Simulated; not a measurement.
# Ti2Si2O6, a composed functional: a self-consistent calculation at fixed positions

Program: an electronic-structure code (development build), plane waves with its own PAW datasets. The cell is a known structure type with other elements put in, at an estimated volume. It was generated, and needn't be a real material.

## Input

Lengths are in Å, energies in eV and positions fractional. Keys for the starting density, mixing and convergence are left out.

```yaml
crystal:
  lattice:
    - [2.50973003, 4.3469761, 0.0]
    - [-2.50973003, 4.3469761, 0.0]
    - [0.0, -2.89798472, 5.4999441]
  atoms:
    - { symbol: Ti, position: [0.0, 0.0, 0.0] }
    - { symbol: Ti, position: [0.5, 0.5, 0.5] }
    - { symbol: Si, position: [0.25, 0.25, 0.75] }
    - { symbol: Si, position: [0.75, 0.75, 0.25] }
    - { symbol: O, position: [0.5245, 0.9755, 0.75] }
    - { symbol: O, position: [0.25, 0.5245, 0.75] }
    - { symbol: O, position: [0.9755, 0.25, 0.75] }
    - { symbol: O, position: [0.4755, 0.0245, 0.25] }
    - { symbol: O, position: [0.75, 0.4755, 0.25] }
    - { symbol: O, position: [0.0245, 0.75, 0.25] }
kpoints:
  mp_grid: { grid: [4, 4, 4], shift: [0.0, 0.0, 0.5] }
magnetization:
  spin_polarized: false
scf:
  occupations: { method: fermi_dirac }
  lower_state_search: "off"
hamiltonian:
  pseudopotentials: { kind: paw }
  xc: { exchange: { rpw86: 0.49, slater: 0.51 }, correlation: lyp }
basis:
  ecutwfc: 420
```

## Result

- Free energy: -9552.7939 eV per cell, -955.2794 eV per atom (its zero depends on the PAW datasets)
- Energy extrapolated to zero smearing: -9552.5079 eV per cell
- Valence electrons: 68
- k-points at the start of the run: 10
- Spin: not polarised

Electrons near each atom are the smooth valence density's integral over a sphere (radii in Å: Ti 1.40, Si 1.40, O 0.95). The spheres may overlap, only waves up to 11 Å⁻¹ are summed, and the values aren't ionic charges.

| Atom | Electrons |
|---|---|
| Ti 1 | 10.68 |
| Ti 2 | 10.68 |
| Si 3 | 10.31 |
| Si 4 | 10.31 |
| O 5 | 6.01 |
| O 6 | 6.01 |
| O 7 | 6.01 |
| O 8 | 6.01 |
| O 9 | 6.01 |
| O 10 | 6.01 |

Long-wave Fourier components of the smooth valence density, as its integral over the cell times exp(-iG·r), in electrons:

| h k l | d, Å | Re | Im |
|---|---|---|---|
| 1 0 -1 | 3.846 | 6.69 | 0.00 |
| 0 1 -1 | 3.846 | 6.69 | 0.00 |
| 1 1 0 | 3.846 | 6.69 | 0.00 |
| 0 1 1 | 2.992 | 23.0 | 0.00 |
| 1 0 1 | 2.992 | 23.0 | 0.00 |
| 1 1 -2 | 2.992 | 23.0 | 0.00 |
| 0 0 2 | 2.750 | -13.9 | 0.00 |
| 1 -1 0 | 2.510 | 3.46 | 0.00 |
| 2 1 -1 | 2.510 | 3.46 | 0.00 |
| 1 2 -1 | 2.510 | 3.46 | 0.00 |
| 1 -1 1 | 2.283 | -16.5 | 0.00 |
| 1 -1 -1 | 2.283 | 16.5 | 0.00 |
| 2 1 0 | 2.283 | 16.5 | 0.00 |
| 1 2 0 | 2.283 | -16.5 | 0.00 |

This state isn't known to be the ground state.
